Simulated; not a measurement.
# MoSi2, BLYP with spin-orbit coupling: a self-consistent calculation at fixed positions

Program: an electronic-structure code (development build), plane waves with its own PAW datasets. The cell is a known structure type with other elements put in, at an estimated volume. It was generated, and needn't be a real material.

## Input

Lengths are in Å, energies in eV and positions fractional. Keys for the starting density, mixing and convergence are left out.

```yaml
crystal:
  lattice:
    - [0.0, 3.229779, 0.0]
    - [3.229779, 0.0, 0.0]
    - [1.614889, 1.614889, -3.961808]
  atoms:
    - { symbol: Mo, position: [0.0, 0.0, 0.0] }
    - { symbol: Si, position: [0.333, 0.333, 0.334] }
    - { symbol: Si, position: [0.667, 0.667, 0.666] }
kpoints:
  mp_grid: { grid: [6, 6, 5], shift: [0.0, 0.0, 0.0] }
magnetization:
  noncollinear: true
  spin_orbit: true
scf:
  occupations: { method: fermi_dirac }
hamiltonian:
  pseudopotentials: { kind: paw_fr }
  xc: blyp
basis:
  ecutwfc: 420
```

## Result

- Free energy: -6249.5428 eV per cell, -2083.1809 eV per atom (its zero depends on the PAW datasets)
- Energy extrapolated to zero smearing: -6249.5376 eV per cell
- Valence electrons: 22
- k-points at the start of the run: 55
- Spin: spinor wavefunctions, with every site's spin moment under 0.01 μB

Electrons near each atom are the smooth valence density's integral over a sphere (radii in Å: Mo 1.40, Si 1.40). The spheres may overlap, only waves up to 11 Å⁻¹ are summed, and the values aren't ionic charges.

| Atom | Electrons |
|---|---|
| Mo 1 | 12.97 |
| Si 2 | 3.73 |
| Si 3 | 3.73 |

Long-wave Fourier components of the smooth valence density, as its integral over the cell times exp(-iG·r), in electrons:

| h k l | d, Å | Re | Im |
|---|---|---|---|
| 0 0 1 | 3.962 | 7.87 | 0.00 |
| 0 1 0 | 2.991 | 6.68 | 0.00 |
| 0 1 1 | 2.991 | 6.68 | 0.00 |
| 1 0 0 | 2.991 | 6.68 | 0.00 |
| 1 0 1 | 2.991 | 6.68 | 0.00 |
| 1 -1 0 | 2.284 | 6.11 | 0.00 |
| 1 1 1 | 2.284 | 6.11 | 0.00 |
| 0 1 2 | 2.045 | 4.60 | 0.00 |
| 0 1 -1 | 2.045 | 4.60 | 0.00 |
| 1 0 2 | 2.045 | 4.60 | 0.00 |
| 1 0 -1 | 2.045 | 4.60 | 0.00 |
| 0 0 2 | 1.981 | 4.07 | 0.00 |
| 1 -1 1 | 1.979 | 4.20 | 0.00 |
| 1 -1 -1 | 1.979 | 4.20 | 0.00 |

This state isn't known to be the ground state.
